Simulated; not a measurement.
# Fe2O4SnPb, a composed functional: a self-consistent calculation at fixed positions

Program: an electronic-structure code (development build), plane waves with its own PAW datasets. The cell is a crystal's, with a point defect. It was generated, and needn't be a real material.

## Input

Lengths are in Å, energies in eV and positions fractional. Keys for the starting density, mixing and convergence are left out.

```yaml
crystal:
  lattice:
    - [4.626346, 2.674381, 0.065755]
    - [-1.570902, 2.724241, -0.013147]
    - [0.081771, -1.794874, 5.35632]
  atoms:
    - { symbol: Fe, position: [0.00937, 0.010122, 0.992542] }
    - { symbol: Fe, position: [0.471495, 0.528271, 0.976741] }
    - { symbol: O, position: [0.121507, 0.3041, 0.657373] }
    - { symbol: O, position: [0.612073, 0.787903, 0.695039] }
    - { symbol: O, position: [0.339877, 0.246774, 0.312966] }
    - { symbol: O, position: [0.898627, 0.651929, 0.302017] }
    - { symbol: Sn, position: [0.233813, 0.738342, 0.48642] }
    - { symbol: Pb, position: [0.778788, 0.224354, 0.498903] }
kpoints:
  mp_grid: { grid: [2, 4, 2], shift: [0, 0, 0] }
magnetization:
  spin_polarized: false
scf:
  occupations: { method: fermi_dirac }
hamiltonian:
  pseudopotentials: { kind: paw }
  xc:
    exchange: pbe
    correlation: pbe
    exx: [{ coeff: 0.204, omega: 0.925 }, { coeff: 0.098 }]
total_charge: -1
basis:
  ecutwfc: 420
```

## Result

The hybrid ran on the mesh above. Its free energy and density were then corrected to a 4×6×4 mesh, by adding the change that a PBE run showed between the two meshes.

- Free energy: -29127.9649 eV per cell, -3640.9956 eV per atom (its zero depends on the PAW datasets)
- Valence electrons: 85
- k-points at the start of the run: 12
- Spin: not polarised

Electrons near each atom are the smooth valence density's integral over a sphere (radii in Å: Fe 1.40, O 0.95, Sn 1.40, Pb 1.40). The spheres may overlap, only waves up to 11 Å⁻¹ are summed, and the values aren't ionic charges.

| Atom | Electrons |
|---|---|
| Fe 1 | 15.40 |
| Fe 2 | 15.37 |
| O 3 | 6.04 |
| O 4 | 5.79 |
| O 5 | 5.98 |
| O 6 | 5.96 |
| Sn 7 | 13.94 |
| Pb 8 | 13.03 |

Long-wave Fourier components of the smooth valence density, as its integral over the cell times exp(-iG·r), in electrons:

| h k l | d, Å | Re | Im |
|---|---|---|---|
| 0 0 1 | 5.359 | -2.75 | 1.18 |
| 1 0 0 | 5.291 | 4.54 | -5.33 |
| 1 0 -1 | 4.061 | -1.74 | 2.11 |
| 1 0 1 | 3.526 | -4.56 | -4.19 |
| 0 1 -1 | 3.024 | 1.79 | 1.11 |
| 0 1 0 | 3.011 | -2.13 | 1.24 |
| 0 0 2 | 2.680 | 24.0 | 4.59 |
| 1 1 -1 | 2.671 | 6.08 | -4.11 |
| 1 -1 0 | 2.662 | 14.2 | 6.77 |
| 2 0 0 | 2.646 | 7.66 | 2.71 |
| 1 -1 1 | 2.582 | 17.4 | 3.15 |
| 1 1 0 | 2.573 | 20.0 | -0.93 |
| 1 0 -2 | 2.538 | 0.67 | -1.42 |
| 2 0 -1 | 2.517 | 19.0 | -1.17 |

This state isn't known to be the ground state.
